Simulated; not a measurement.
# Si2LiPd2, r2SCANh: a self-consistent calculation at fixed positions

Program: an electronic-structure code (development build), plane waves with its own PAW datasets. The cell is a known structure type with other elements put in, at an estimated volume. It was generated, and needn't be a real material.

## Input

Lengths are in Å, energies in eV and positions fractional. Keys for the starting density, mixing and convergence are left out.

```yaml
crystal:
  lattice:
    - [0.0, 3.996785, 0.0]
    - [3.996785, 0.0, 0.0]
    - [1.998393, 1.998393, -4.579147]
  atoms:
    - { symbol: Si, position: [0.375, 0.375, 0.25], spin: 0.0 }
    - { symbol: Si, position: [0.625, 0.625, 0.75], spin: 0.0 }
    - { symbol: Li, position: [0.0, 0.0, 0.0], spin: 0.0 }
    - { symbol: Pd, position: [0.75, 0.25, 0.5], spin: 1.0 }
    - { symbol: Pd, position: [0.25, 0.75, 0.5], spin: 1.0 }
kpoints:
  mp_grid: { grid: [3, 3, 2], shift: [0, 0, 0] }
magnetization:
  spin_polarized: true
scf:
  occupations: { method: fermi_dirac }
hamiltonian:
  pseudopotentials: { kind: paw }
  xc: r2scanh
basis:
  ecutwfc: 500
```

## Result

The hybrid ran on the mesh above. Its free energy and density were then corrected to a 5×5×4 mesh, by adding the change that an r2SCAN run showed between the two meshes.

- Free energy: -15455.8758 eV per cell, -3091.1752 eV per atom (its zero depends on the PAW datasets)
- Valence electrons: 47
- k-points at the start of the run: 8
- Spin: collinear
- Total spin moment of the cell: about -0.1 μB

Electrons near each atom are the smooth valence density's integral over a sphere (radii in Å: Si 1.40, Li 1.40, Pd 1.40). The spheres may overlap, only waves up to 11 Å⁻¹ are summed, and the values aren't ionic charges. The spin moments are the program's own, from other spheres that don't overlap.

| Atom | Electrons | Spin moment, μB |
|---|---|---|
| Si 1 | 4.09 | -0.01 |
| Si 2 | 4.09 | -0.01 |
| Li 3 | 2.59 | -0.01 |
| Pd 4 | 17.87 | -0.01 |
| Pd 5 | 17.87 | -0.01 |

Long-wave Fourier components of the smooth valence density, as its integral over the cell times exp(-iG·r), in electrons:

| h k l | d, Å | Re | Im |
|---|---|---|---|
| 0 0 1 | 4.579 | -27.2 | 0.00 |
| 0 1 1 | 3.663 | -0.37 | 0.00 |
| 1 0 1 | 3.663 | -0.37 | 0.00 |
| 0 1 0 | 3.663 | -0.37 | 0.00 |
| 1 0 0 | 3.663 | -0.37 | 0.00 |
| 1 1 1 | 2.826 | -18.7 | 0.00 |
| 1 -1 0 | 2.826 | -18.6 | 0.00 |
| 1 0 -1 | 2.426 | 2.22 | 0.00 |
| 0 1 2 | 2.426 | 2.22 | 0.00 |
| 0 1 -1 | 2.426 | 2.22 | 0.00 |
| 1 0 2 | 2.426 | 2.22 | 0.00 |
| 1 1 0 | 2.405 | 20.5 | 0.00 |
| 1 1 2 | 2.405 | 20.4 | 0.00 |
| 1 -1 1 | 2.405 | 20.5 | 0.00 |

This state isn't known to be the ground state.
